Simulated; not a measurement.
# Li2Dy2Se4, PBE: a self-consistent calculation at fixed positions

Program: an electronic-structure code (development build), plane waves with its own PAW datasets. The cell is a known structure type with other elements put in, at an estimated volume. It was generated, and needn't be a real material.

## Input

Lengths are in Å, energies in eV and positions fractional. Keys for the starting density, mixing and convergence are left out.

```yaml
crystal:
  lattice:
    - [1.98829322, 1.14794498, 6.78709592]
    - [-1.98829322, 3.44382391, 0.0]
    - [1.98829322, 5.73970284, -6.78709592]
  atoms:
    - { symbol: Li, position: [0.0, 0.0, 0.0] }
    - { symbol: Li, position: [0.5, 0.0, 0.5] }
    - { symbol: Dy, position: [0.0, 0.5, 0.5] }
    - { symbol: Dy, position: [0.5, 0.5, 0.0] }
    - { symbol: Se, position: [0.48476, 0.24238, 0.75762] }
    - { symbol: Se, position: [0.98476, 0.24238, 0.25762] }
    - { symbol: Se, position: [0.01524, 0.75762, 0.74238] }
    - { symbol: Se, position: [0.51524, 0.75762, 0.24238] }
kpoints:
  mp_grid: { grid: [3, 5, 3], shift: [0.5, 0.0, 0.5] }
magnetization:
  spin_polarized: true
scf:
  occupations: { method: fermi_dirac }
hamiltonian:
  pseudopotentials: { kind: paw }
  xc: pbe
basis:
  ecutwfc: 420
```

## Result

- Free energy: -43509.0715 eV per cell, -5438.6339 eV per atom (its zero depends on the PAW datasets)
- Energy extrapolated to zero smearing: -43508.9269 eV per cell
- Valence electrons: 110
- k-points at the start of the run: 23 (the crystal's symmetry wasn't imposed)
- Spin: collinear
- Total spin moment of the cell: about 0.0 μB

Electrons near each atom are the smooth valence density's integral over a sphere (radii in Å: Li 1.40, Dy 1.40, Se 1.40). The spheres may overlap, only waves up to 11 Å⁻¹ are summed, and the values aren't ionic charges. The spin moments are the program's own, from other spheres that don't overlap.

| Atom | Electrons | Spin moment, μB |
|---|---|---|
| Li 1 | 2.34 | 0.00 |
| Li 2 | 2.34 | 0.00 |
| Dy 3 | 17.88 | -4.78 |
| Dy 4 | 17.88 | 4.78 |
| Se 5 | 15.16 | 0.01 |
| Se 6 | 15.16 | -0.01 |
| Se 7 | 15.16 | -0.01 |
| Se 8 | 15.16 | 0.01 |

Long-wave Fourier components of the smooth valence density, as its integral over the cell times exp(-iG·r), in electrons:

| h k l | d, Å | Re | Im |
|---|---|---|---|
| 1 0 -1 | 6.787 | -39.0 | 0.00 |
| 0 1 0 | 3.396 | -21.1 | 0.00 |
| 1 0 1 | 3.396 | -21.1 | 0.00 |
| 0 1 2 | 3.396 | -21.1 | 0.00 |
| 2 0 -2 | 3.393 | -14.2 | 0.00 |
| 1 1 1 | 3.262 | -15.6 | 0.00 |
| 1 -1 -1 | 3.262 | -15.6 | 0.00 |
| 0 0 2 | 3.262 | -15.6 | 0.00 |
| 1 1 -1 | 2.852 | 69.1 | 0.00 |
| 2 0 0 | 2.852 | 69.1 | 0.00 |
| 1 -1 -3 | 2.852 | 69.1 | 0.00 |
| 2 1 0 | 2.630 | -9.80 | 0.00 |
| 2 -1 -2 | 2.630 | -9.80 | 0.00 |
| 1 0 -3 | 2.630 | -9.80 | 0.00 |

This state isn't known to be the ground state. An open f shell has many self-consistent states, and a run often ends in a higher one.
